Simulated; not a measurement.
# La2S2O2Ag2, r2SCAN: a self-consistent calculation at fixed positions

Program: an electronic-structure code (development build), plane waves with its own PAW datasets. The cell is strained, with displaced atoms. It was generated, and needn't be a real material.

## Input

Lengths are in Å, energies in eV and positions fractional. Keys for the starting density, mixing and convergence are left out.

```yaml
crystal:
  lattice:
    - [4.06176, 0.000909, -0.001772]
    - [0.000909, 4.133533, -0.044118]
    - [-0.003949, -0.098313, 9.282682]
  atoms:
    - { symbol: La, position: [0.255602, 0.247238, 0.117752] }
    - { symbol: La, position: [0.68864, 0.749716, 0.859528] }
    - { symbol: S, position: [0.205839, 0.219731, 0.698049] }
    - { symbol: S, position: [0.744517, 0.750617, 0.319389] }
    - { symbol: O, position: [0.774588, 0.292599, 0.986972] }
    - { symbol: O, position: [0.22923, 0.732704, 0.993528] }
    - { symbol: Ag, position: [0.757817, 0.205553, 0.494592] }
    - { symbol: Ag, position: [0.269148, 0.745001, 0.502313] }
kpoints:
  mp_grid: { grid: [5, 4, 2], shift: [0.0, 0.0, 0.0] }
magnetization:
  spin_polarized: false
scf:
  occupations: { method: fermi_dirac }
  lower_state_search: "off"
hamiltonian:
  pseudopotentials: { kind: paw }
  xc: r2scan
basis:
  ecutwfc: 500
```

## Result

- Free energy: -30697.9343 eV per cell, -3837.2418 eV per atom (its zero depends on the PAW datasets)
- Energy extrapolated to zero smearing: -30697.9342 eV per cell
- Valence electrons: 84
- k-points at the start of the run: 22
- Spin: not polarised

Electrons near each atom are the smooth valence density's integral over a sphere (radii in Å: La 1.40, S 1.32, O 0.95, Ag 1.40). The spheres may overlap, only waves up to 11 Å⁻¹ are summed, and the values aren't ionic charges.

| Atom | Electrons |
|---|---|
| La 1 | 8.22 |
| La 2 | 8.25 |
| S 3 | 5.32 |
| S 4 | 5.34 |
| O 5 | 5.75 |
| O 6 | 5.76 |
| Ag 7 | 18.09 |
| Ag 8 | 18.06 |

Long-wave Fourier components of the smooth valence density, as its integral over the cell times exp(-iG·r), in electrons:

| h k l | d, Å | Re | Im |
|---|---|---|---|
| 0 0 1 | 9.281 | -15.3 | 1.57 |
| 0 0 2 | 4.641 | 35.5 | 2.57 |
| 0 1 0 | 4.133 | 2.59 | 0.82 |
| 1 0 0 | 4.062 | -1.11 | -0.21 |
| 0 1 -1 | 3.806 | -3.93 | -1.68 |
| 0 1 1 | 3.746 | -7.34 | -1.02 |
| 1 0 -1 | 3.722 | 1.27 | -0.95 |
| 1 0 1 | 3.720 | 0.28 | -1.67 |
| 0 1 -2 | 3.119 | 11.7 | 0.25 |
| 0 0 3 | 3.094 | -17.9 | -1.28 |
| 1 0 -2 | 3.058 | 13.4 | 0.82 |
| 1 0 2 | 3.055 | -13.1 | -2.44 |
| 0 1 2 | 3.054 | -9.35 | -0.49 |
| 1 1 0 | 2.897 | 20.8 | -1.62 |

This state isn't known to be the ground state.
